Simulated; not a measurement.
# Tl2Cl8Li2, r2SCAN: a self-consistent calculation at fixed positions

Program: an electronic-structure code (development build), plane waves with its own PAW datasets. The cell is a known structure type with other elements put in, then strained and with its atoms displaced. It was generated, and needn't be a real material.

## Input

Lengths are in Å, energies in eV and positions fractional. Keys for the starting density, mixing and convergence are left out.

```yaml
crystal:
  lattice:
    - [-0.017046, 6.507968, -0.13029]
    - [6.402689, -0.017046, -0.066793]
    - [3.267091, 3.390336, -7.077215]
  atoms:
    - { symbol: Tl, position: [0.397837, 0.139077, 0.734057] }
    - { symbol: Tl, position: [0.601538, 0.848405, 0.246623] }
    - { symbol: Cl, position: [0.736245, 0.390401, 0.558485] }
    - { symbol: Cl, position: [0.849942, 0.704021, 0.107871] }
    - { symbol: Cl, position: [0.232603, 0.088006, 0.571219] }
    - { symbol: Cl, position: [0.588603, 0.231805, 0.06915] }
    - { symbol: Cl, position: [0.263036, 0.636312, 0.411208] }
    - { symbol: Cl, position: [0.14986, 0.279344, 0.912151] }
    - { symbol: Cl, position: [0.809964, 0.934655, 0.402147] }
    - { symbol: Cl, position: [0.446338, 0.759133, 0.927305] }
    - { symbol: Li, position: [0.861628, 0.616821, 0.747329] }
    - { symbol: Li, position: [0.143172, 0.34967, 0.268683] }
kpoints:
  mp_grid: { grid: [3, 3, 3], shift: [0.0, 0.0, 0.5] }
magnetization:
  spin_polarized: false
scf:
  occupations: { method: fermi_dirac }
  lower_state_search: "off"
hamiltonian:
  pseudopotentials: { kind: paw }
  xc: r2scan
basis:
  ecutwfc: 500
```

## Result

- Free energy: -32005.5750 eV per cell, -2667.1313 eV per atom (its zero depends on the PAW datasets)
- Energy extrapolated to zero smearing: -32005.5750 eV per cell
- Valence electrons: 88
- k-points at the start of the run: 14
- Spin: not polarised

Electrons near each atom are the smooth valence density's integral over a sphere (radii in Å: Tl 1.40, Cl 1.28, Li 1.40). The spheres may overlap, only waves up to 11 Å⁻¹ are summed, and the values aren't ionic charges.

| Atom | Electrons |
|---|---|
| Tl 1 | 11.79 |
| Tl 2 | 11.96 |
| Cl 3 | 6.35 |
| Cl 4 | 6.55 |
| Cl 5 | 6.39 |
| Cl 6 | 6.29 |
| Cl 7 | 6.43 |
| Cl 8 | 6.38 |
| Cl 9 | 6.27 |
| Cl 10 | 6.24 |
| Li 11 | 2.21 |
| Li 12 | 2.23 |

Long-wave Fourier components of the smooth valence density, as its integral over the cell times exp(-iG·r), in electrons:

| h k l | d, Å | Re | Im |
|---|---|---|---|
| 0 0 1 | 6.973 | -1.57 | -2.51 |
| 1 0 1 | 5.989 | 12.4 | 0.42 |
| 0 1 1 | 5.865 | 18.0 | 1.22 |
| 1 0 0 | 5.804 | -15.8 | 0.78 |
| 0 1 0 | 5.772 | 10.1 | 0.00 |
| 1 -1 0 | 4.576 | 2.20 | -0.63 |
| 1 1 1 | 4.549 | 1.39 | -1.90 |
| 1 1 2 | 3.888 | 19.9 | 2.42 |
| 1 0 2 | 3.857 | 17.3 | 2.01 |
| 1 -1 1 | 3.850 | 20.3 | 2.08 |
| 1 -1 -1 | 3.802 | -18.8 | 3.34 |
| 0 1 2 | 3.800 | -15.8 | -3.62 |
| 1 1 0 | 3.736 | -20.1 | -1.81 |
| 0 1 -1 | 3.724 | -18.6 | 0.97 |

This state isn't known to be the ground state.
